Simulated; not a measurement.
# P2O8Yb2, PBE: a self-consistent calculation at fixed positions

Program: an electronic-structure code (development build), plane waves with its own PAW datasets. The cell matches entry 1529050 of the Crystallography Open Database, at 1.014 times its volume per atom.

## Input

Lengths are in Å, energies in eV and positions fractional. Keys for the starting density, mixing and convergence are left out.

```yaml
crystal:
  lattice:
    - [0.0, 4.512331, 0.0]
    - [4.512331, 0.0, 0.0]
    - [2.256166, 2.256166, -5.200585]
  atoms:
    - { symbol: P, position: [0.375, 0.125, 0.75] }
    - { symbol: P, position: [0.625, 0.875, 0.25] }
    - { symbol: O, position: [0.1554, 0.8286, 0.84] }
    - { symbol: O, position: [0.3286, 0.0046, 0.34] }
    - { symbol: O, position: [0.5046, 0.3314, 0.84] }
    - { symbol: O, position: [0.8314, 0.6554, 0.34] }
    - { symbol: O, position: [0.8446, 0.1714, 0.16] }
    - { symbol: O, position: [0.6714, 0.9954, 0.66] }
    - { symbol: O, position: [0.4954, 0.6686, 0.16] }
    - { symbol: O, position: [0.1686, 0.3446, 0.66] }
    - { symbol: Yb, position: [0.875, 0.625, 0.75] }
    - { symbol: Yb, position: [0.125, 0.375, 0.25] }
kpoints:
  mp_grid: { grid: [4, 4, 4], shift: [0.0, 0.0, 0.5] }
magnetization:
  spin_polarized: false
scf:
  occupations: { method: fermi_dirac }
  lower_state_search: "off"
hamiltonian:
  pseudopotentials: { kind: paw }
  xc: pbe
basis:
  ecutwfc: 420
```

## Result

- Free energy: -33639.3152 eV per cell, -2803.2763 eV per atom (its zero depends on the PAW datasets)
- Energy extrapolated to zero smearing: -33639.0446 eV per cell
- Valence electrons: 106
- k-points at the start of the run: 12
- Spin: not polarised

Electrons near each atom are the smooth valence density's integral over a sphere (radii in Å: P 1.39, O 0.95, Yb 1.40). The spheres may overlap, only waves up to 11 Å⁻¹ are summed, and the values aren't ionic charges.

| Atom | Electrons |
|---|---|
| P 1 | 11.66 |
| P 2 | 11.66 |
| O 3 | 6.16 |
| O 4 | 6.16 |
| O 5 | 6.16 |
| O 6 | 6.16 |
| O 7 | 6.16 |
| O 8 | 6.16 |
| O 9 | 6.16 |
| O 10 | 6.16 |
| Yb 11 | 23.34 |
| Yb 12 | 23.34 |

Long-wave Fourier components of the smooth valence density, as its integral over the cell times exp(-iG·r), in electrons:

| h k l | d, Å | Re | Im |
|---|---|---|---|
| 0 1 0 | 4.140 | -18.9 | 0.00 |
| 1 0 0 | 4.140 | 18.9 | 0.00 |
| 0 1 1 | 4.140 | -18.9 | 0.00 |
| 1 0 1 | 4.140 | -18.9 | 0.00 |
| 0 1 -1 | 2.749 | 12.3 | 0.00 |
| 1 0 -1 | 2.749 | 12.3 | 0.00 |
| 0 1 2 | 2.749 | 12.3 | 0.00 |
| 1 0 2 | 2.749 | -12.3 | 0.00 |
| 1 1 0 | 2.720 | -33.1 | 0.00 |
| 1 -1 1 | 2.720 | 33.1 | 0.00 |
| 1 -1 -1 | 2.720 | -33.1 | 0.00 |
| 1 1 2 | 2.720 | 33.1 | 0.00 |
| 0 0 2 | 2.600 | -46.4 | 0.00 |
| 0 2 1 | 2.256 | 4.96 | 0.00 |

This state isn't known to be the ground state.
